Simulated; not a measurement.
# Cr4Si2O8, r2SCAN: a self-consistent calculation at fixed positions

Program: an electronic-structure code (development build), plane waves with its own PAW datasets. The cell matches entry 9006640 of the Crystallography Open Database, at 0.980 times its volume per atom.

## Input

Lengths are in Å, energies in eV and positions fractional. Keys for the starting density, mixing and convergence are left out.

```yaml
crystal:
  lattice:
    - [0.0, 5.54521944, 4.76030351]
    - [2.83119035, 0.0, 4.76030351]
    - [2.83119035, 5.54521944, 0.0]
  atoms:
    - { symbol: Cr, position: [0.48166, 0.48166, 0.76834] }
    - { symbol: Cr, position: [0.76834, 0.76834, 0.48166] }
    - { symbol: Cr, position: [0.51834, 0.51834, 0.23166] }
    - { symbol: Cr, position: [0.23166, 0.23166, 0.51834] }
    - { symbol: Si, position: [0.125, 0.125, 0.125] }
    - { symbol: Si, position: [0.875, 0.875, 0.875] }
    - { symbol: O, position: [0.32268, 0.13702, 0.7757] }
    - { symbol: O, position: [0.13702, 0.32268, 0.2646] }
    - { symbol: O, position: [0.2646, 0.7757, 0.13702] }
    - { symbol: O, position: [0.7757, 0.2646, 0.32268] }
    - { symbol: O, position: [0.67732, 0.86298, 0.2243] }
    - { symbol: O, position: [0.86298, 0.67732, 0.7354] }
    - { symbol: O, position: [0.7354, 0.2243, 0.86298] }
    - { symbol: O, position: [0.2243, 0.7354, 0.67732] }
kpoints:
  mp_grid: { grid: [4, 4, 4], shift: [0.5, 0.0, 0.5] }
magnetization:
  spin_polarized: false
scf:
  occupations: { method: fermi_dirac }
  lower_state_search: "off"
hamiltonian:
  pseudopotentials: { kind: paw }
  xc: r2scan
basis:
  ecutwfc: 500
```

## Result

- Free energy: -19358.5986 eV per cell, -1382.7570 eV per atom (its zero depends on the PAW datasets)
- Energy extrapolated to zero smearing: -19358.2980 eV per cell
- Valence electrons: 112
- k-points at the start of the run: 15
- Spin: not polarised

Electrons near each atom are the smooth valence density's integral over a sphere (radii in Å: Cr 1.40, Si 1.40, O 0.95). The spheres may overlap, only waves up to 11 Å⁻¹ are summed, and the values aren't ionic charges.

| Atom | Electrons |
|---|---|
| Cr 1 | 13.47 |
| Cr 2 | 13.47 |
| Cr 3 | 13.47 |
| Cr 4 | 13.47 |
| Si 5 | 7.47 |
| Si 6 | 7.47 |
| O 7 | 5.89 |
| O 8 | 5.89 |
| O 9 | 5.89 |
| O 10 | 5.89 |
| O 11 | 5.89 |
| O 12 | 5.89 |
| O 13 | 5.89 |
| O 14 | 5.89 |

Long-wave Fourier components of the smooth valence density, as its integral over the cell times exp(-iG·r), in electrons:

| h k l | d, Å | Re | Im |
|---|---|---|---|
| 0 0 1 | 4.457 | -14.2 | 0.00 |
| 0 1 0 | 4.457 | -14.2 | 0.00 |
| 1 0 0 | 4.457 | -14.2 | 0.00 |
| 1 1 1 | 4.457 | 14.2 | 0.00 |
| 0 1 -1 | 3.612 | -0.49 | 0.00 |
| 2 1 1 | 3.612 | 0.49 | 0.00 |
| 1 0 2 | 2.944 | 0.46 | 0.00 |
| 1 -1 1 | 2.944 | -0.46 | 0.00 |
| 2 0 1 | 2.944 | 0.46 | 0.00 |
| 2 1 2 | 2.944 | 0.46 | 0.00 |
| 2 0 2 | 2.773 | -25.9 | 0.00 |
| 1 1 -1 | 2.686 | 27.5 | 0.00 |
| 1 2 0 | 2.686 | -27.5 | 0.00 |
| 2 1 0 | 2.686 | -27.5 | 0.00 |

This state isn't known to be the ground state.
